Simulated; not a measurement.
# RuTm, a composed functional: a self-consistent calculation at fixed positions

Program: an electronic-structure code (development build), plane waves with its own PAW datasets. The cell is a known structure type with other elements put in, then strained and with its atoms displaced. It was generated, and needn't be a real material.

## Input

Lengths are in Å, energies in eV and positions fractional. Keys for the starting density, mixing and convergence are left out.

```yaml
crystal:
  lattice:
    - [3.474085, -0.003606, -0.032292]
    - [-0.003606, 3.532404, 0.03286]
    - [-0.032814, 0.033391, 3.522881]
  atoms:
    - { symbol: Ru, position: [0.002366, 0.000545, 0.989514] }
    - { symbol: Tm, position: [0.495643, 0.48864, 0.487902] }
kpoints:
  mp_grid: { grid: [5, 5, 5], shift: [0.0, 0.0, 0.5] }
magnetization:
  spin_polarized: false
scf:
  occupations: { method: fermi_dirac }
  lower_state_search: "off"
hamiltonian:
  pseudopotentials: { kind: paw }
  xc: { exchange: slater, correlation: none }
basis:
  ecutwfc: 420
```

## Result

- Free energy: -18136.1821 eV per cell, -9068.0910 eV per atom (its zero depends on the PAW datasets)
- Energy extrapolated to zero smearing: -18135.9732 eV per cell
- Valence electrons: 39
- k-points at the start of the run: 63
- Spin: not polarised

Electrons near each atom are the smooth valence density's integral over a sphere (radii in Å: Ru 1.40, Tm 1.40). The spheres may overlap, only waves up to 11 Å⁻¹ are summed, and the values aren't ionic charges.

| Atom | Electrons |
|---|---|
| Ru 1 | 14.85 |
| Tm 2 | 20.92 |

Long-wave Fourier components of the smooth valence density, as its integral over the cell times exp(-iG·r), in electrons:

| h k l | d, Å | Re | Im |
|---|---|---|---|
| 0 1 0 | 3.532 | -6.09 | -1.27 |
| 0 0 1 | 3.522 | -6.10 | -0.58 |
| 1 0 0 | 3.474 | -6.12 | -0.63 |
| 0 1 1 | 2.518 | 21.8 | 2.55 |
| 1 0 -1 | 2.496 | 21.7 | -1.31 |
| 1 -1 0 | 2.479 | 21.6 | -0.70 |
| 1 1 0 | 2.474 | 21.5 | 1.22 |
| 0 1 -1 | 2.471 | 21.6 | -0.60 |
| 1 0 1 | 2.450 | 21.3 | 1.81 |
| 1 -1 -1 | 2.053 | -5.81 | 0.96 |
| 1 1 -1 | 2.025 | -5.88 | -0.76 |
| 1 1 1 | 2.025 | -5.69 | -1.75 |
| 1 -1 1 | 2.002 | -5.85 | -0.06 |
| 0 2 0 | 1.766 | 14.5 | 1.40 |

This state isn't known to be the ground state.
